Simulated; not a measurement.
# Sb2Li5, r2SCAN: a self-consistent calculation at fixed positions

Program: an electronic-structure code (development build), plane waves with its own PAW datasets. The cell is a crystal's, with a point defect. It was generated, and needn't be a real material.

## Input

Lengths are in Å, energies in eV and positions fractional. Keys for the starting density, mixing and convergence are left out.

```yaml
crystal:
  lattice:
    - [4.622275, -0.016656, 0.017443]
    - [-2.325562, 4.026062, -0.036927]
    - [0.030831, -0.057566, 8.177968]
  atoms:
    - { symbol: Sb, position: [0.328803, 0.684802, 0.243903] }
    - { symbol: Sb, position: [0.669171, 0.334282, 0.753278] }
    - { symbol: Li, position: [0.992317, 0.000867, 0.249011] }
    - { symbol: Li, position: [0.346424, 0.678622, 0.582871] }
    - { symbol: Li, position: [0.672159, 0.3218, 0.081018] }
    - { symbol: Li, position: [0.366889, 0.705915, 0.915467] }
    - { symbol: Li, position: [0.680368, 0.337279, 0.418994] }
kpoints:
  mp_grid: { grid: [5, 5, 3], shift: [0.5, 0.0, 0.0] }
magnetization:
  spin_polarized: false
scf:
  occupations: { method: fermi_dirac }
  lower_state_search: "off"
hamiltonian:
  pseudopotentials: { kind: paw }
  xc: r2scan
basis:
  ecutwfc: 500
```

## Result

- Free energy: -14027.9932 eV per cell, -2003.9990 eV per atom (its zero depends on the PAW datasets)
- Energy extrapolated to zero smearing: -14027.9564 eV per cell
- Valence electrons: 45
- k-points at the start of the run: 38
- Spin: not polarised

Electrons near each atom are the smooth valence density's integral over a sphere (radii in Å: Sb 1.40, Li 1.40). The spheres may overlap, only waves up to 11 Å⁻¹ are summed, and the values aren't ionic charges.

| Atom | Electrons |
|---|---|
| Sb 1 | 13.30 |
| Sb 2 | 13.10 |
| Li 3 | 2.77 |
| Li 4 | 2.57 |
| Li 5 | 2.67 |
| Li 6 | 2.63 |
| Li 7 | 2.62 |

Long-wave Fourier components of the smooth valence density, as its integral over the cell times exp(-iG·r), in electrons:

| h k l | d, Å | Re | Im |
|---|---|---|---|
| 0 0 1 | 8.177 | 0.83 | -2.63 |
| 0 0 2 | 4.089 | -20.0 | -0.41 |
| 1 -1 0 | 4.019 | -14.9 | -0.52 |
| 0 1 0 | 4.017 | -11.3 | 0.87 |
| 1 0 0 | 3.994 | -13.0 | 0.49 |
| 1 -1 1 | 3.626 | 13.3 | -0.60 |
| 0 1 -1 | 3.626 | -14.5 | 3.01 |
| 1 0 -1 | 3.590 | 14.0 | 2.39 |
| 1 0 1 | 3.588 | -15.0 | -2.50 |
| 1 -1 -1 | 3.588 | -14.1 | 0.85 |
| 0 1 1 | 3.586 | 14.8 | -2.62 |
| 0 1 -2 | 2.886 | 3.61 | -0.70 |
| 1 -1 2 | 2.886 | 6.67 | 0.65 |
| 1 0 -2 | 2.858 | 5.39 | 0.27 |

This state isn't known to be the ground state.
